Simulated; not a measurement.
# Cd2C4N4, a composed functional: a self-consistent calculation at fixed positions

Program: an electronic-structure code (development build), plane waves with its own PAW datasets. The cell is strained, with displaced atoms. It was generated, and needn't be a real material.

## Input

Lengths are in Å, energies in eV and positions fractional. Keys for the starting density, mixing and convergence are left out.

```yaml
crystal:
  lattice:
    - [6.222641, -0.00202, 0.001346]
    - [-0.00202, 6.217554, -0.000767]
    - [0.001346, -0.000767, 6.225906]
  atoms:
    - { symbol: Cd, position: [0.504354, 0.492813, 0.497197] }
    - { symbol: C, position: [0.18375, 0.195733, 0.186936] }
    - { symbol: C, position: [0.187472, 0.801329, 0.80496] }
    - { symbol: C, position: [0.802907, 0.812975, 0.187603] }
    - { symbol: C, position: [0.812433, 0.186258, 0.791994] }
    - { symbol: Cd, position: [0.99667, 0.005995, 0.995307] }
    - { symbol: "N", position: [0.294787, 0.297865, 0.301222] }
    - { symbol: "N", position: [0.292244, 0.695933, 0.694271] }
    - { symbol: "N", position: [0.697435, 0.701272, 0.293214] }
    - { symbol: "N", position: [0.697856, 0.29904, 0.696185] }
kpoints:
  mp_grid: { grid: [3, 3, 3], shift: [0.0, 0.0, 0.0] }
magnetization:
  spin_polarized: false
scf:
  occupations: { method: fermi_dirac }
  lower_state_search: "off"
hamiltonian:
  pseudopotentials: { kind: paw }
  xc: { exchange: r2scan, correlation: pbe }
basis:
  ecutwfc: 500
```

## Result

- Free energy: -19078.0116 eV per cell, -1907.8012 eV per atom (its zero depends on the PAW datasets)
- Energy extrapolated to zero smearing: -19078.0116 eV per cell
- Valence electrons: 76
- k-points at the start of the run: 14
- Spin: not polarised

Electrons near each atom are the smooth valence density's integral over a sphere (radii in Å: Cd 1.40, C 1.06, N 1.02). The spheres may overlap, only waves up to 11 Å⁻¹ are summed, and the values aren't ionic charges.

| Atom | Electrons |
|---|---|
| Cd 1 | 18.82 |
| C 2 | 4.57 |
| C 3 | 4.64 |
| C 4 | 4.62 |
| C 5 | 4.62 |
| Cd 6 | 19.33 |
| N 7 | 5.33 |
| N 8 | 5.38 |
| N 9 | 5.37 |
| N 10 | 5.38 |

Long-wave Fourier components of the smooth valence density, as the integral over the cell of the density times exp(-iG·r), in electrons:

| h k l | d, Å | Re | Im |
|---|---|---|---|
| 0 0 1 | 6.226 | -0.92 | 0.29 |
| 1 0 0 | 6.223 | -0.12 | 0.79 |
| 0 1 0 | 6.218 | -0.59 | -1.47 |
| 1 0 1 | 4.402 | 35.7 | 1.04 |
| 1 0 -1 | 4.400 | 35.5 | -1.05 |
| 0 1 -1 | 4.400 | 35.5 | -0.18 |
| 1 -1 0 | 4.400 | 35.6 | 0.45 |
| 0 1 1 | 4.399 | 35.6 | 1.18 |
| 1 1 0 | 4.397 | 35.5 | 0.40 |
| 1 -1 1 | 3.594 | 1.24 | -19.7 |
| 1 -1 -1 | 3.592 | 0.50 | 23.6 |
| 1 1 1 | 3.592 | -1.30 | 21.5 |
| 1 1 -1 | 3.591 | 0.23 | -22.8 |
| 0 0 2 | 3.113 | 9.40 | 0.12 |

This state isn't known to be the ground state.
